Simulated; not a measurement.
# Au6Rb2Se4, LDA: a self-consistent calculation at fixed positions

Program: an electronic-structure code (development build), plane waves with its own PAW datasets. The cell is a slab in vacuum. It was generated, and needn't be a real material.

## Input

Lengths are in Å, energies in eV and positions fractional. Keys for the starting density, mixing and convergence are left out.

```yaml
crystal:
  lattice:
    - [6.133257, 0.0, 0.0]
    - [3.073367, 5.245741, 0.0]
    - [0.0, 0.0, 23.61631076]
  atoms:
    - { symbol: Au, position: [0.494421, 0.00921, 0.3117006] }
    - { symbol: Au, position: [0.487319, 0.046611, 0.53552603] }
    - { symbol: Au, position: [0.485884, 0.516796, 0.31459846] }
    - { symbol: Au, position: [0.469795, 0.549568, 0.53477767] }
    - { symbol: Au, position: [0.000423, 0.499294, 0.31311718] }
    - { symbol: Au, position: [0.973027, 0.546442, 0.53554051] }
    - { symbol: Rb, position: [0.987373, 0.034139, 0.42325217] }
    - { symbol: Rb, position: [0.980279, 0.062217, 0.6471336] }
    - { symbol: Se, position: [0.324737, 0.350599, 0.38553947] }
    - { symbol: Se, position: [0.313688, 0.385981, 0.60706283] }
    - { symbol: Se, position: [0.647264, 0.705503, 0.46373044] }
    - { symbol: Se, position: [0.632359, 0.746035, 0.6882994] }
kpoints:
  mp_grid: { grid: [4, 4, 1], shift: [0.5, 0.0, 0.0] }
magnetization:
  spin_polarized: false
scf:
  occupations: { method: fermi_dirac }
hamiltonian:
  pseudopotentials: { kind: paw }
  xc: lda
basis:
  ecutwfc: 420
efield:
  axis: 3
  dipole_correction: true
  amplitude: -0.016
```

## Result

- Free energy: -105062.3377 eV per cell, -8755.1948 eV per atom (its zero depends on the PAW datasets)
- Energy extrapolated to zero smearing: -105062.1402 eV per cell
- Valence electrons: 196
- k-points at the start of the run: 8
- Spin: not polarised

Electrons near each atom are the smooth valence density's integral over a sphere (radii in Å: Au 1.40, Rb 1.40, Se 1.40). The spheres may overlap, only waves up to 11 Å⁻¹ are summed, and the values aren't ionic charges.

| Atom | Electrons |
|---|---|
| Au 1 | 17.70 |
| Au 2 | 17.87 |
| Au 3 | 17.73 |
| Au 4 | 17.90 |
| Au 5 | 17.72 |
| Au 6 | 17.88 |
| Rb 7 | 7.44 |
| Rb 8 | 7.44 |
| Se 9 | 15.13 |
| Se 10 | 15.17 |
| Se 11 | 15.21 |
| Se 12 | 14.64 |

Long-wave Fourier components of the smooth valence density, as the integral over the cell of the density times exp(-iG·r), in electrons:

| h k l | d, Å | Re | Im |
|---|---|---|---|
| 0 0 1 | 23.616 | -136 | -26.2 |
| 0 0 2 | 11.808 | 21.9 | 10.6 |
| 0 0 3 | 7.872 | 30.7 | 32.9 |
| 0 0 4 | 5.904 | 4.59 | -54.9 |
| 1 1 0 | 5.298 | -47.9 | 5.57 |
| 1 0 0 | 5.292 | -48.3 | -5.95 |
| 0 1 0 | 5.246 | -41.5 | 8.76 |
| 1 1 1 | 5.169 | 38.1 | 0.72 |
| 1 1 -1 | 5.169 | 24.9 | -13.9 |
| 1 0 1 | 5.164 | 23.3 | 13.2 |
| 1 0 -1 | 5.164 | 41.5 | -1.38 |
| 0 1 1 | 5.121 | 19.4 | 7.40 |
| 0 1 -1 | 5.121 | 40.6 | -17.5 |
| 1 1 2 | 4.834 | -3.22 | 1.02 |

This state isn't known to be the ground state.
